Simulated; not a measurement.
# LiCs2F5Ga, r2SCAN: a self-consistent calculation at fixed positions

Program: an electronic-structure code (development build), plane waves with its own PAW datasets. The cell is a crystal's, with a point defect. It was generated, and needn't be a real material.

## Input

Lengths are in Å, energies in eV and positions fractional. Keys for the starting density, mixing and convergence are left out.

```yaml
crystal:
  lattice:
    - [3.115401, 5.368634, -0.041984]
    - [-3.085939, 5.351625, -0.026624]
    - [-0.012501, -0.032239, 5.088895]
  atoms:
    - { symbol: Li, position: [0.98093, 0.010096, 0.478389] }
    - { symbol: Cs, position: [0.342532, 0.292855, 0.225183] }
    - { symbol: Cs, position: [0.632626, 0.708395, 0.710123] }
    - { symbol: F, position: [0.099519, 0.118229, 0.716035] }
    - { symbol: F, position: [0.680774, 0.162656, 0.786039] }
    - { symbol: F, position: [0.115877, 0.747117, 0.756115] }
    - { symbol: F, position: [0.314359, 0.864905, 0.268459] }
    - { symbol: F, position: [0.838145, 0.312138, 0.231987] }
    - { symbol: Ga, position: [0.990833, 0.99736, 0.044173] }
kpoints:
  mp_grid: { grid: [4, 4, 4], shift: [0.5, 0.5, 0.5] }
magnetization:
  spin_polarized: false
scf:
  occupations: { method: fermi_dirac }
  lower_state_search: "off"
hamiltonian:
  pseudopotentials: { kind: paw }
  xc: r2scan
basis:
  ecutwfc: 500
```

## Result

- Free energy: -19424.6036 eV per cell, -2158.2893 eV per atom (its zero depends on the PAW datasets)
- Energy extrapolated to zero smearing: -19424.5516 eV per cell
- Valence electrons: 69
- k-points at the start of the run: 32
- Spin: not polarised

Electrons near each atom are the smooth valence density's integral over a sphere (radii in Å: Li 1.40, Cs 1.40, F 0.96, Ga 1.40). The spheres may overlap, only waves up to 11 Å⁻¹ are summed, and the values aren't ionic charges.

| Atom | Electrons |
|---|---|
| Li 1 | 4.06 |
| Cs 2 | 6.70 |
| Cs 3 | 6.70 |
| F 4 | 6.76 |
| F 5 | 6.71 |
| F 6 | 6.73 |
| F 7 | 6.72 |
| F 8 | 6.72 |
| Ga 9 | 12.24 |

Long-wave Fourier components of the smooth valence density, as its integral over the cell times exp(-iG·r), in electrons:

| h k l | d, Å | Re | Im |
|---|---|---|---|
| 1 0 0 | 5.380 | 14.4 | -2.38 |
| 1 1 0 | 5.360 | 22.2 | -6.81 |
| 0 1 0 | 5.355 | 20.4 | -4.61 |
| 0 0 1 | 5.088 | 7.99 | 2.99 |
| 1 0 -1 | 3.717 | 11.6 | -0.46 |
| 1 1 -1 | 3.714 | 15.4 | 4.97 |
| 0 1 -1 | 3.693 | 12.5 | -5.19 |
| 0 1 1 | 3.685 | 0.60 | 0.15 |
| 1 0 1 | 3.678 | 2.34 | 4.66 |
| 1 1 1 | 3.667 | 1.06 | 4.49 |
| 2 1 0 | 3.103 | 14.9 | -0.80 |
| 1 -1 0 | 3.101 | 2.15 | -2.49 |
| 1 2 0 | 3.089 | 15.1 | -2.99 |
| 2 0 0 | 2.690 | 2.00 | -4.42 |

This state isn't known to be the ground state.
